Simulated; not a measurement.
# O6Gd2TeMg, a composed functional: a self-consistent calculation at fixed positions

Program: an electronic-structure code (development build), plane waves with its own PAW datasets. The cell is a known structure type with other elements put in, then strained and with its atoms displaced. It was generated, and needn't be a real material.

## Input

Lengths are in Å, energies in eV and positions fractional. Keys for the starting density, mixing and convergence are left out.

```yaml
crystal:
  lattice:
    - [-0.001989, 4.075302, 4.110169]
    - [4.056924, 0.004131, 4.104048]
    - [4.02855, 4.040808, 0.032505]
  atoms:
    - { symbol: O, position: [0.756616, 0.270935, 0.272868] }
    - { symbol: O, position: [0.281546, 0.715633, 0.267285] }
    - { symbol: O, position: [0.231866, 0.764645, 0.755966] }
    - { symbol: O, position: [0.756121, 0.264657, 0.736026] }
    - { symbol: O, position: [0.276804, 0.245394, 0.731113] }
    - { symbol: O, position: [0.701951, 0.744241, 0.259444] }
    - { symbol: Gd, position: [0.277011, 0.232299, 0.245727] }
    - { symbol: Gd, position: [0.81173, 0.752089, 0.715227] }
    - { symbol: Te, position: [0.501551, 0.512897, 0.505073] }
    - { symbol: Mg, position: [0.02686, 0.00839, 0.96504] }
kpoints:
  mp_grid: { grid: [4, 4, 4], shift: [0.5, 0.5, 0.0] }
magnetization:
  spin_polarized: false
scf:
  occupations: { method: fermi_dirac }
  lower_state_search: "off"
hamiltonian:
  pseudopotentials: { kind: paw }
  xc: { exchange: { rpw86: 0.41, b88: 0.59 }, correlation: pbe }
basis:
  ecutwfc: 420
```

## Result

- Free energy: -31108.4407 eV per cell, -3110.8441 eV per atom (its zero depends on the PAW datasets)
- Energy extrapolated to zero smearing: -31107.7810 eV per cell
- Valence electrons: 98
- k-points at the start of the run: 32
- Spin: not polarised

Electrons near each atom are the smooth valence density's integral over a sphere (radii in Å: O 0.95, Gd 1.40, Te 1.40, Mg 1.40). The spheres may overlap, only waves up to 11 Å⁻¹ are summed, and the values aren't ionic charges.

| Atom | Electrons |
|---|---|
| O 1 | 5.73 |
| O 2 | 5.78 |
| O 3 | 5.75 |
| O 4 | 5.73 |
| O 5 | 5.71 |
| O 6 | 5.85 |
| Gd 7 | 15.75 |
| Gd 8 | 15.76 |
| Te 9 | 15.56 |
| Mg 10 | 9.75 |

Long-wave Fourier components of the smooth valence density, as its integral over the cell times exp(-iG·r), in electrons:

| h k l | d, Å | Re | Im |
|---|---|---|---|
| 1 0 0 | 4.708 | -3.57 | -2.17 |
| 1 1 1 | 4.705 | -9.35 | 1.73 |
| 0 1 0 | 4.699 | -3.99 | 0.49 |
| 0 0 1 | 4.655 | -9.25 | 1.93 |
| 1 1 0 | 4.091 | 4.77 | 0.69 |
| 1 0 1 | 4.056 | 4.00 | 5.76 |
| 0 1 1 | 4.044 | 4.05 | -1.10 |
| 2 1 1 | 2.894 | 26.2 | -11.1 |
| 1 2 1 | 2.885 | 27.7 | -2.41 |
| 1 -1 0 | 2.874 | 26.5 | -6.26 |
| 0 1 -1 | 2.866 | 27.1 | -4.64 |
| 1 0 -1 | 2.866 | 25.3 | -12.7 |
| 1 1 2 | 2.853 | 27.4 | 4.75 |
| 2 2 1 | 2.471 | 4.31 | -0.17 |

A later search on this cell and these settings reached a state 3.5 meV per atom lower, so the state above isn't the ground state.
